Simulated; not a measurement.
# Sr2Co2O6, PBE +U: a self-consistent calculation at fixed positions

Program: an electronic-structure code (development build), plane waves with its own PAW datasets. The cell matches entry 1551939 of the Crystallography Open Database, at 1.029 times its volume per atom.

## Input

Lengths are in Å, energies in eV and positions fractional. Keys for the starting density, mixing and convergence are left out.

```yaml
crystal:
  lattice:
    - [3.86609704, 0.0, 0.0]
    - [0.0, 7.73219407, 0.0]
    - [0.0, 0.0, 3.86609704]
  atoms:
    - { symbol: Sr, position: [0.0, 0.0, 0.0] }
    - { symbol: Sr, position: [0.0, 0.5, 0.0] }
    - { symbol: Co, position: [0.5, 0.25, 0.5], spin: 3.0 }
    - { symbol: Co, position: [0.5, 0.75, 0.5], spin: 3.0 }
    - { symbol: O, position: [0.5, 0.25, 0.0] }
    - { symbol: O, position: [0.5, 0.75, 0.0] }
    - { symbol: O, position: [0.0, 0.25, 0.5] }
    - { symbol: O, position: [0.0, 0.75, 0.5] }
    - { symbol: O, position: [0.5, 0.0, 0.5] }
    - { symbol: O, position: [0.5, 0.5, 0.5] }
kpoints:
  mp_grid: { grid: [5, 3, 5], shift: [0.0, 0.5, 0.0] }
magnetization:
  spin_polarized: true
scf:
  occupations: { method: gaussian, width: 0.0597 }
hamiltonian:
  pseudopotentials: { kind: paw }
  xc: pbe
  hubbard:
    projectors: all-electron-ortho-atomic
    sites: [{ species: Co, l: d, u_eff: 1.51 }]
basis:
  ecutwfc: 420
```

## Result

- Free energy: -20745.1631 eV per cell, -2074.5163 eV per atom (its zero depends on the PAW datasets)
- Energy extrapolated to zero smearing: -20745.1593 eV per cell
- Valence electrons: 90
- k-points at the start of the run: 38 (the crystal's symmetry wasn't imposed)
- Spin: collinear
- Total spin moment of the cell: about 4.6 μB

Electrons near each atom are the smooth valence density's integral over a sphere (radii in Å: Sr 1.40, Co 1.39, O 0.95). The spheres may overlap, only waves up to 11 Å⁻¹ are summed, and the values aren't ionic charges. The spin moments are the program's own, from other spheres that don't overlap.

| Atom | Electrons | Spin moment, μB |
|---|---|---|
| Sr 1 | 8.00 | 0.01 |
| Sr 2 | 8.00 | 0.01 |
| Co 3 | 17.47 | 1.86 |
| Co 4 | 17.47 | 1.86 |
| O 5 | 5.63 | 0.08 |
| O 6 | 5.63 | 0.08 |
| O 7 | 5.63 | 0.08 |
| O 8 | 5.63 | 0.08 |
| O 9 | 5.63 | 0.11 |
| O 10 | 5.63 | 0.11 |

Long-wave Fourier components of the smooth valence density, as its integral over the cell times exp(-iG·r), in electrons:

| h k l | d, Å | Re | Im |
|---|---|---|---|
| 0 0 1 | 3.866 | -25.6 | 0.00 |
| 1 0 0 | 3.866 | -25.6 | 0.00 |
| 0 2 0 | 3.866 | -25.5 | 0.00 |
| 1 0 1 | 2.734 | 23.3 | 0.00 |
| 1 0 -1 | 2.734 | 23.3 | 0.00 |
| 0 2 1 | 2.734 | 23.3 | 0.00 |
| 0 2 -1 | 2.734 | 23.3 | 0.00 |
| 1 2 0 | 2.734 | 23.3 | 0.00 |
| 1 -2 0 | 2.734 | 23.3 | 0.00 |
| 1 1 1 | 2.577 | 0.00 | -0.05 |
| 1 1 -1 | 2.577 | 0.00 | 0.05 |
| 1 -1 1 | 2.577 | 0.00 | 0.05 |
| 1 -1 -1 | 2.577 | 0.00 | -0.05 |
| 1 2 1 | 2.232 | 5.93 | 0.00 |

This state isn't known to be the ground state.
